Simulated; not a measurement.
# Pt4In2Sr4, a composed functional: a self-consistent calculation at fixed positions

Program: an electronic-structure code (development build), plane waves with its own PAW datasets. The cell is a known structure type with other elements put in, at an estimated volume, with no exact symmetry. It was generated, and needn't be a real material.

## Input

Lengths are in Å, energies in eV and positions fractional. Keys for the starting density, mixing and convergence are left out.

```yaml
crystal:
  lattice:
    - [4.9625393, 2.96227127, -0.08217067]
    - [5.02256567, -3.06516899, 0.12419004]
    - [1.80655527, 0.25956417, -7.97096016]
  atoms:
    - { symbol: Pt, position: [0.28227, 0.997043, 0.976949] }
    - { symbol: Pt, position: [0.980832, 0.658881, 0.497394] }
    - { symbol: Pt, position: [0.709421, 0.96343, 0.017532] }
    - { symbol: Pt, position: [0.108353, 0.262281, 0.457533] }
    - { symbol: In, position: [0.081462, 0.854926, 0.751803] }
    - { symbol: In, position: [0.857054, 0.098957, 0.283536] }
    - { symbol: Sr, position: [0.468703, 0.246506, 0.60344] }
    - { symbol: Sr, position: [0.823495, 0.480975, 0.854597] }
    - { symbol: Sr, position: [0.531214, 0.75684, 0.343641] }
    - { symbol: Sr, position: [0.184901, 0.466936, 0.143493] }
kpoints:
  mp_grid: { grid: [4, 4, 3], shift: [0.0, 0.5, 0.0] }
magnetization:
  spin_polarized: false
scf:
  occupations: { method: fermi_dirac }
  lower_state_search: "off"
hamiltonian:
  pseudopotentials: { kind: paw }
  xc: { exchange: rpbe, correlation: pbe }
basis:
  ecutwfc: 420
```

## Result

- Free energy: -75566.2076 eV per cell, -7556.6208 eV per atom (its zero depends on the PAW datasets)
- Energy extrapolated to zero smearing: -75566.1375 eV per cell
- Valence electrons: 138
- k-points at the start of the run: 24
- Spin: not polarised

Electrons near each atom are the smooth valence density's integral over a sphere (radii in Å: Pt 1.40, In 1.40, Sr 1.40). The spheres may overlap, only waves up to 11 Å⁻¹ are summed, and the values aren't ionic charges.

| Atom | Electrons |
|---|---|
| Pt 1 | 17.03 |
| Pt 2 | 17.52 |
| Pt 3 | 17.11 |
| Pt 4 | 17.58 |
| In 5 | 11.59 |
| In 6 | 11.60 |
| Sr 7 | 8.27 |
| Sr 8 | 8.13 |
| Sr 9 | 8.19 |
| Sr 10 | 8.22 |

Long-wave Fourier components of the smooth valence density, as its integral over the cell times exp(-iG·r), in electrons:

| h k l | d, Å | Re | Im |
|---|---|---|---|
| 0 0 1 | 7.964 | -3.07 | -5.78 |
| 0 1 0 | 5.200 | 21.8 | 1.18 |
| 1 0 0 | 5.041 | 27.3 | -4.97 |
| 1 1 0 | 4.872 | -19.6 | 5.21 |
| 1 0 1 | 4.631 | -14.3 | 6.64 |
| 1 1 1 | 4.630 | 5.39 | -0.34 |
| 0 1 1 | 4.472 | 19.1 | 5.66 |
| 0 1 -1 | 4.245 | 33.7 | 7.73 |
| 0 0 2 | 3.982 | 29.5 | 11.9 |
| 1 0 -1 | 3.964 | -25.0 | 3.92 |
| 1 1 -1 | 3.803 | 5.73 | -8.61 |
| 1 1 2 | 3.477 | -8.50 | -0.08 |
| 1 0 2 | 3.422 | -1.80 | 0.17 |
| 0 1 2 | 3.252 | 4.62 | 0.64 |

This state isn't known to be the ground state.
